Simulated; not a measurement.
# O4S2Sc4, a composed functional: a self-consistent calculation at fixed positions

Program: an electronic-structure code (development build), plane waves with its own PAW datasets. The cell is a slab in vacuum. It was generated, and needn't be a real material.

## Input

Lengths are in Å, energies in eV and positions fractional. Keys for the starting density, mixing and convergence are left out.

```yaml
crystal:
  lattice:
    - [13.222794, 0.0, 0.0]
    - [0.522629, 3.555495, 0.0]
    - [0.0, 0.0, 15.760486]
  atoms:
    - { symbol: O, position: [0.93924, 0.479761, 0.081221] }
    - { symbol: O, position: [0.459332, 0.775366, 0.039885] }
    - { symbol: O, position: [0.604723, 0.683832, 0.139145] }
    - { symbol: O, position: [0.077601, 0.951817, 0.111319] }
    - { symbol: S, position: [0.753302, 0.127023, 0.050036] }
    - { symbol: S, position: [0.300606, 0.25777, 0.151117] }
    - { symbol: Sc, position: [0.117939, 0.393429, 0.036719] }
    - { symbol: Sc, position: [0.599824, 0.759396, 0.012654] }
    - { symbol: Sc, position: [0.456615, 0.788106, 0.171302] }
    - { symbol: Sc, position: [0.927723, 0.938047, 0.141193] }
kpoints:
  mp_grid: { grid: [2, 5, 1], shift: [0.0, 0.5, 0.0] }
magnetization:
  spin_polarized: false
scf:
  occupations: { method: fermi_dirac }
  lower_state_search: "off"
hamiltonian:
  pseudopotentials: { kind: paw }
  xc:
    exchange: { pbe: { weight: 1.0, kappa: 0.656, mu: 0.1391 } }
    correlation: pbe
basis:
  ecutwfc: 420
```

## Result

- Free energy: -12463.9989 eV per cell, -1246.3999 eV per atom (its zero depends on the PAW datasets)
- Energy extrapolated to zero smearing: -12463.9060 eV per cell
- Valence electrons: 80
- k-points at the start of the run: 6
- Spin: not polarised

Electrons near each atom are the smooth valence density's integral over a sphere (radii in Å: O 0.95, S 1.32, Sc 1.40). The spheres may overlap, only waves up to 11 Å⁻¹ are summed, and the values aren't ionic charges.

| Atom | Electrons |
|---|---|
| O 1 | 5.62 |
| O 2 | 5.59 |
| O 3 | 5.56 |
| O 4 | 5.58 |
| S 5 | 5.12 |
| S 6 | 5.13 |
| Sc 7 | 9.31 |
| Sc 8 | 9.95 |
| Sc 9 | 9.74 |
| Sc 10 | 9.95 |

Long-wave Fourier components of the smooth valence density, as its integral over the cell times exp(-iG·r), in electrons:

| h k l | d, Å | Re | Im |
|---|---|---|---|
| 0 0 1 | 15.761 | 61.4 | -40.4 |
| 1 0 0 | 13.082 | -2.92 | 2.65 |
| 1 0 1 | 10.066 | -1.63 | 4.85 |
| 1 0 -1 | 10.066 | 0.52 | 2.81 |
| 0 0 2 | 7.880 | 22.1 | -51.8 |
| 1 0 2 | 6.750 | 2.48 | 1.88 |
| 1 0 -2 | 6.750 | 1.75 | 8.48 |
| 2 0 0 | 6.541 | 21.6 | -6.10 |
| 2 0 1 | 6.041 | 19.9 | -22.2 |
| 2 0 -1 | 6.041 | 11.2 | 3.55 |
| 0 0 3 | 5.253 | -6.55 | -33.6 |
| 2 0 2 | 5.033 | 5.11 | -31.1 |
| 2 0 -2 | 5.033 | 0.29 | 1.24 |
| 1 0 3 | 4.875 | 1.08 | -5.92 |

This state isn't known to be the ground state.
